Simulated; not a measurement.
# Ba3In2Na2O5, a composed functional: a self-consistent calculation at fixed positions

Program: an electronic-structure code (development build), plane waves with its own PAW datasets. The cell is a known structure type with other elements put in, then strained and with its atoms displaced. It was generated, and needn't be a real material.

## Input

Lengths are in Å, energies in eV and positions fractional. Keys for the starting density, mixing and convergence are left out.

```yaml
crystal:
  lattice:
    - [-0.010906, 4.155552, -0.02763]
    - [4.107928, -0.010906, 0.000617]
    - [2.046636, 2.156276, -12.853167]
  atoms:
    - { symbol: Ba, position: [0.520929, 0.500096, 0.999444] }
    - { symbol: Ba, position: [0.342301, 0.331146, 0.31397] }
    - { symbol: Ba, position: [0.662974, 0.638416, 0.689391] }
    - { symbol: In, position: [0.08253, 0.099127, 0.840481] }
    - { symbol: In, position: [0.924745, 0.907081, 0.156802] }
    - { symbol: Na, position: [0.213919, 0.206458, 0.589258] }
    - { symbol: Na, position: [0.808129, 0.797832, 0.413858] }
    - { symbol: O, position: [0.590497, 0.085179, 0.818675] }
    - { symbol: O, position: [0.086325, 0.583398, 0.824099] }
    - { symbol: O, position: [0.396944, 0.915428, 0.18558] }
    - { symbol: O, position: [0.893655, 0.392682, 0.17645] }
    - { symbol: O, position: [0.00543, 0.99638, 0.999524] }
kpoints:
  mp_grid: { grid: [5, 5, 2], shift: [0.5, 0.5, 0.0] }
magnetization:
  spin_polarized: false
scf:
  occupations: { method: fermi_dirac }
  lower_state_search: "off"
hamiltonian:
  pseudopotentials: { kind: paw }
  xc:
    exchange: { pbe: { weight: 1.0, kappa: 0.615, mu: 0.1586 } }
    correlation: pbesol
basis:
  ecutwfc: 420
```

## Result

- Free energy: -34574.8123 eV per cell, -2881.2344 eV per atom (its zero depends on the PAW datasets)
- Energy extrapolated to zero smearing: -34574.7740 eV per cell
- Valence electrons: 104
- k-points at the start of the run: 26
- Spin: not polarised

Electrons near each atom are the smooth valence density's integral over a sphere (radii in Å: Ba 1.40, In 1.40, Na 1.40, O 0.95). The spheres may overlap, only waves up to 11 Å⁻¹ are summed, and the values aren't ionic charges.

| Atom | Electrons |
|---|---|
| Ba 1 | 7.34 |
| Ba 2 | 7.47 |
| Ba 3 | 7.47 |
| In 4 | 12.04 |
| In 5 | 12.00 |
| Na 6 | 8.45 |
| Na 7 | 8.45 |
| O 8 | 5.67 |
| O 9 | 5.70 |
| O 10 | 5.67 |
| O 11 | 5.68 |
| O 12 | 5.71 |

Long-wave Fourier components of the smooth valence density, as its integral over the cell times exp(-iG·r), in electrons:

| h k l | d, Å | Re | Im |
|---|---|---|---|
| 0 0 1 | 12.839 | 17.0 | 0.32 |
| 0 0 2 | 6.419 | -13.7 | 0.24 |
| 0 0 3 | 4.280 | -17.1 | -0.28 |
| 1 0 1 | 4.110 | 14.1 | 0.50 |
| 1 0 0 | 4.093 | 15.0 | 0.15 |
| 0 1 0 | 4.056 | 13.8 | -1.47 |
| 0 1 1 | 4.056 | 14.6 | -1.43 |
| 1 0 2 | 3.757 | 1.65 | 1.01 |
| 1 0 -1 | 3.719 | 0.92 | 0.99 |
| 0 1 -1 | 3.704 | -1.38 | 1.23 |
| 0 1 2 | 3.703 | 0.86 | 1.23 |
| 1 0 3 | 3.251 | 0.69 | -1.45 |
| 0 0 4 | 3.210 | -13.4 | 0.14 |
| 1 0 -2 | 3.210 | 0.38 | 0.20 |

This state isn't known to be the ground state.
